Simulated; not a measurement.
# La3Rh3Tl3, r2SCAN with spin-orbit coupling: a self-consistent calculation at fixed positions

Program: an electronic-structure code (development build), plane waves with its own PAW datasets. The cell is a known structure type with other elements put in, then strained and with its atoms displaced. It was generated, and needn't be a real material.

## Input

Lengths are in Å, energies in eV and positions fractional. Keys for the starting density, mixing and convergence are left out.

```yaml
crystal:
  lattice:
    - [7.839487, -0.078131, 0.289329]
    - [-3.987407, 7.112323, -0.254796]
    - [0.147991, -0.065046, 4.015616]
  atoms:
    - { symbol: La, position: [0.611947, 0.018616, 0.485121] }
    - { symbol: La, position: [0.416922, 0.435291, 0.514632] }
    - { symbol: La, position: [0.011879, 0.586736, 0.506941] }
    - { symbol: Rh, position: [0.99513, 0.990803, 0.515082] }
    - { symbol: Tl, position: [0.22252, 0.962666, 0.008048] }
    - { symbol: Tl, position: [0.752445, 0.765708, 0.002636] }
    - { symbol: Tl, position: [0.987287, 0.24386, 0.023643] }
    - { symbol: Rh, position: [0.348799, 0.689137, 0.005895] }
    - { symbol: Rh, position: [0.67885, 0.329384, 0.001472] }
kpoints:
  mp_grid: { grid: [3, 3, 5], shift: [0.0, 0.0, 0.5] }
magnetization:
  noncollinear: true
  spin_orbit: true
scf:
  occupations: { method: fermi_dirac }
hamiltonian:
  pseudopotentials: { kind: paw_fr }
  xc: r2scan
basis:
  ecutwfc: 500
```

## Result

- Free energy: -72259.6167 eV per cell, -8028.8463 eV per atom (its zero depends on the PAW datasets)
- Energy extrapolated to zero smearing: -72259.5089 eV per cell
- Valence electrons: 123
- k-points at the start of the run: 23
- Spin: spinor wavefunctions, with every site's spin moment under 0.01 μB

Electrons near each atom are the smooth valence density's integral over a sphere (radii in Å: La 1.40, Rh 1.40, Tl 1.40). The spheres may overlap, only waves up to 11 Å⁻¹ are summed, and the values aren't ionic charges.

| Atom | Electrons |
|---|---|
| La 1 | 8.24 |
| La 2 | 8.16 |
| La 3 | 8.22 |
| Rh 4 | 16.28 |
| Tl 5 | 11.45 |
| Tl 6 | 11.49 |
| Tl 7 | 11.47 |
| Rh 8 | 16.26 |
| Rh 9 | 16.20 |

Long-wave Fourier components of the smooth valence density, as its integral over the cell times exp(-iG·r), in electrons:

| h k l | d, Å | Re | Im |
|---|---|---|---|
| 0 1 0 | 7.070 | 8.05 | 4.35 |
| 1 -1 0 | 6.897 | 1.77 | 2.95 |
| 1 0 0 | 6.794 | 7.66 | 3.58 |
| 1 -2 0 | 4.069 | 21.2 | -8.38 |
| 0 0 1 | 4.006 | 22.1 | -1.06 |
| 1 1 0 | 4.006 | 29.2 | -6.20 |
| 2 -1 0 | 3.911 | 19.8 | 2.40 |
| 1 -1 1 | 3.590 | -13.4 | 2.33 |
| 0 2 0 | 3.535 | -1.33 | 5.80 |
| 0 1 -1 | 3.532 | -8.89 | 1.93 |
| 1 0 1 | 3.527 | -11.7 | 1.43 |
| 2 -2 0 | 3.449 | 4.75 | 2.09 |
| 0 1 1 | 3.440 | -10.3 | 1.60 |
| 2 0 0 | 3.397 | 0.99 | 0.18 |

This state isn't known to be the ground state.
